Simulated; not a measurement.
# Rb2I6V2, PBE: a self-consistent calculation at fixed positions

Program: an electronic-structure code (development build), plane waves with its own PAW datasets. The cell is a known structure type with other elements put in, then strained and with its atoms displaced. It was generated, and needn't be a real material.

## Input

Lengths are in Å, energies in eV and positions fractional. Keys for the starting density, mixing and convergence are left out.

```yaml
crystal:
  lattice:
    - [8.055737, -0.03646, -0.058617]
    - [-4.059443, 6.808021, 0.041909]
    - [-0.049799, 0.012361, 6.699771]
  atoms:
    - { symbol: Rb, position: [0.343703, 0.666257, 0.749295] }
    - { symbol: Rb, position: [0.673058, 0.367537, 0.250475] }
    - { symbol: I, position: [0.156423, 0.834453, 0.247953] }
    - { symbol: I, position: [0.338089, 0.172923, 0.743248] }
    - { symbol: I, position: [0.159657, 0.343629, 0.249758] }
    - { symbol: I, position: [0.823521, 0.154113, 0.741386] }
    - { symbol: I, position: [0.664788, 0.826704, 0.259745] }
    - { symbol: I, position: [0.828412, 0.672301, 0.74701] }
    - { symbol: V, position: [0.994187, 0.010583, 0.002352] }
    - { symbol: V, position: [0.005951, 0.998318, 0.495388] }
kpoints:
  mp_grid: { grid: [3, 3, 3], shift: [0.5, 0.5, 0.0] }
magnetization:
  spin_polarized: false
scf:
  occupations: { method: fermi_dirac }
  lower_state_search: "off"
hamiltonian:
  pseudopotentials: { kind: paw }
  xc: pbe
basis:
  ecutwfc: 420
```

## Result

- Free energy: -57443.3943 eV per cell, -5744.3394 eV per atom (its zero depends on the PAW datasets)
- Energy extrapolated to zero smearing: -57443.1208 eV per cell
- Valence electrons: 146
- k-points at the start of the run: 14
- Spin: not polarised

Electrons near each atom are the smooth valence density's integral over a sphere (radii in Å: Rb 1.40, I 1.40, V 1.40). The spheres may overlap, only waves up to 11 Å⁻¹ are summed, and the values aren't ionic charges.

| Atom | Electrons |
|---|---|
| Rb 1 | 7.43 |
| Rb 2 | 7.43 |
| I 3 | 15.15 |
| I 4 | 15.13 |
| I 5 | 15.14 |
| I 6 | 15.14 |
| I 7 | 15.14 |
| I 8 | 15.14 |
| V 9 | 11.85 |
| V 10 | 11.91 |

Long-wave Fourier components of the smooth valence density, as its integral over the cell times exp(-iG·r), in electrons:

| h k l | d, Å | Re | Im |
|---|---|---|---|
| 1 -1 0 | 6.956 | 34.0 | 1.08 |
| 1 0 0 | 6.900 | 30.7 | 2.08 |
| 0 1 0 | 6.790 | 29.5 | 1.65 |
| 0 0 1 | 6.699 | -2.50 | -0.52 |
| 1 -1 -1 | 4.861 | -12.0 | 0.72 |
| 1 0 -1 | 4.832 | 13.3 | 3.17 |
| 1 -1 1 | 4.790 | 10.7 | 0.94 |
| 1 0 1 | 4.781 | -12.5 | -4.10 |
| 0 1 1 | 4.777 | 12.7 | 2.08 |
| 0 1 -1 | 4.760 | -14.4 | -3.17 |
| 2 -1 0 | 4.027 | 5.46 | 1.86 |
| 1 -2 0 | 3.962 | 5.41 | -0.68 |
| 1 1 0 | 3.931 | 5.36 | 0.64 |
| 2 -2 0 | 3.478 | -24.3 | -2.34 |

This state isn't known to be the ground state.
